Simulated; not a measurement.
# Li4Mn2Si2O8, PBE: a self-consistent calculation at fixed positions

Program: an electronic-structure code (development build), plane waves with its own PAW datasets. The cell is strained, with displaced atoms. It was generated, and needn't be a real material.

## Input

Lengths are in Å, energies in eV and positions fractional. Keys for the starting density, mixing and convergence are left out.

```yaml
crystal:
  lattice:
    - [6.426533, -0.024089, 0.004963]
    - [-0.020481, 5.424879, -0.060224]
    - [0.003906, -0.055745, 4.994472]
  atoms:
    - { symbol: Li, position: [0.735469, 0.839034, 0.997723] }
    - { symbol: Li, position: [0.747996, 0.164947, 0.52696] }
    - { symbol: Li, position: [0.250106, 0.843099, 0.001573] }
    - { symbol: Li, position: [0.263564, 0.182409, 0.501573] }
    - { symbol: Mn, position: [0.474286, 0.302837, 0.969199] }
    - { symbol: Mn, position: [0.997604, 0.625314, 0.505811] }
    - { symbol: Si, position: [0.985155, 0.326592, 0.011273] }
    - { symbol: Si, position: [0.506515, 0.645873, 0.468465] }
    - { symbol: O, position: [0.495464, 0.672261, 0.155458] }
    - { symbol: O, position: [0.039194, 0.316432, 0.623508] }
    - { symbol: O, position: [0.495445, 0.356742, 0.546588] }
    - { symbol: O, position: [0.994025, 0.602285, 0.089511] }
    - { symbol: O, position: [0.782588, 0.210512, 0.087791] }
    - { symbol: O, position: [0.742771, 0.797966, 0.603873] }
    - { symbol: O, position: [0.228835, 0.185118, 0.083789] }
    - { symbol: O, position: [0.296697, 0.833252, 0.604439] }
kpoints:
  mp_grid: { grid: [3, 4, 4], shift: [0.5, 0.0, 0.5] }
magnetization:
  spin_polarized: false
scf:
  occupations: { method: gaussian, width: 0.0201 }
  lower_state_search: "off"
hamiltonian:
  pseudopotentials: { kind: paw }
  xc: pbe
basis:
  ecutwfc: 420
```

## Result

- Free energy: -14434.2499 eV per cell, -902.1406 eV per atom (its zero depends on the PAW datasets)
- Energy extrapolated to zero smearing: -14434.2472 eV per cell
- Valence electrons: 98
- k-points at the start of the run: 24
- Spin: not polarised

Electrons near each atom are the smooth valence density's integral over a sphere (radii in Å: Li 1.40, Mn 1.40, Si 1.40, O 0.95). The spheres may overlap, only waves up to 11 Å⁻¹ are summed, and the values aren't ionic charges.

| Atom | Electrons |
|---|---|
| Li 1 | 3.31 |
| Li 2 | 3.24 |
| Li 3 | 3.47 |
| Li 4 | 4.48 |
| Mn 5 | 14.71 |
| Mn 6 | 14.86 |
| Si 7 | 6.94 |
| Si 8 | 6.21 |
| O 9 | 5.85 |
| O 10 | 5.75 |
| O 11 | 5.84 |
| O 12 | 5.87 |
| O 13 | 5.91 |
| O 14 | 5.71 |
| O 15 | 5.80 |
| O 16 | 5.66 |

Long-wave Fourier components of the smooth valence density, as its integral over the cell times exp(-iG·r), in electrons:

| h k l | d, Å | Re | Im |
|---|---|---|---|
| 1 0 0 | 6.426 | -0.57 | -3.01 |
| 0 1 0 | 5.424 | -16.1 | -5.08 |
| 0 0 1 | 4.994 | -0.89 | 1.77 |
| 1 -1 0 | 4.160 | -1.74 | -12.2 |
| 1 1 0 | 4.130 | -9.10 | 10.8 |
| 1 0 1 | 3.946 | -13.4 | -1.10 |
| 1 0 -1 | 3.940 | -15.2 | -1.03 |
| 0 1 -1 | 3.715 | 2.78 | -19.5 |
| 0 1 1 | 3.634 | 5.66 | -15.2 |
| 1 -1 1 | 3.225 | 9.21 | -0.22 |
| 2 0 0 | 3.213 | 16.1 | 5.38 |
| 1 1 -1 | 3.208 | 10.6 | 3.24 |
| 1 -1 -1 | 3.168 | 5.19 | -1.89 |
| 1 1 1 | 3.158 | 4.49 | -0.95 |

This state isn't known to be the ground state.
